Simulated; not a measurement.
# LaB2, a composed functional: a self-consistent calculation at fixed positions

Program: an electronic-structure code (development build), plane waves with its own PAW datasets. The cell is a known structure type with other elements put in, then strained and with its atoms displaced. It was generated, and needn't be a real material.

## Input

Lengths are in Å, energies in eV and positions fractional. Keys for the starting density, mixing and convergence are left out.

```yaml
crystal:
  lattice:
    - [1.823995, 3.11587, -0.03289]
    - [-1.772148, 3.085936, 0.090451]
    - [-0.131752, 0.035499, 3.837284]
  atoms:
    - { symbol: La, position: [0.000163, 0.993159, 0.008505] }
    - { symbol: B, position: [0.325289, 0.337035, 0.50506] }
    - { symbol: B, position: [0.649629, 0.687965, 0.503793] }
kpoints:
  mp_grid: { grid: [4, 4, 3], shift: [0, 0, 0] }
magnetization:
  spin_polarized: false
scf:
  occupations: { method: fermi_dirac }
hamiltonian:
  pseudopotentials: { kind: paw }
  xc: { exchange: pbe, correlation: pbe, exx: { coeff: 0.154 } }
basis:
  ecutwfc: 420
```

## Result

The hybrid ran on the mesh above. Its free energy and density were then corrected to a 6×6×5 mesh, by adding the change that a PBE run showed between the two meshes.

- Free energy: -6564.0925 eV per cell, -2188.0308 eV per atom (its zero depends on the PAW datasets)
- Valence electrons: 17
- k-points at the start of the run: 26
- Spin: not polarised

Electrons near each atom are the smooth valence density's integral over a sphere (radii in Å: La 1.40, B 1.15). The spheres may overlap, only waves up to 11 Å⁻¹ are summed, and the values aren't ionic charges.

| Atom | Electrons |
|---|---|
| La 1 | 8.40 |
| B 2 | 2.70 |
| B 3 | 2.70 |

Long-wave Fourier components of the smooth valence density, as its integral over the cell times exp(-iG·r), in electrons:

| h k l | d, Å | Re | Im |
|---|---|---|---|
| 0 0 1 | 3.830 | 2.01 | -0.21 |
| 1 0 0 | 3.130 | 2.72 | -0.13 |
| 1 1 0 | 3.100 | 2.68 | 0.18 |
| 0 1 0 | 3.083 | 2.86 | 0.29 |
| 0 1 1 | 2.486 | 3.60 | -0.12 |
| 1 0 -1 | 2.486 | 3.71 | 0.25 |
| 1 1 1 | 2.433 | 3.52 | -0.06 |
| 1 1 -1 | 2.387 | 3.36 | 0.26 |
| 1 0 1 | 2.366 | 3.29 | -0.08 |
| 0 1 -1 | 2.325 | 2.99 | 0.17 |
| 0 0 2 | 1.915 | 1.73 | -0.14 |
| 2 1 0 | 1.805 | 1.30 | 0.07 |
| 1 -1 0 | 1.795 | 1.24 | 0.04 |
| 1 2 0 | 1.778 | 1.14 | 0.03 |

This state isn't known to be the ground state.
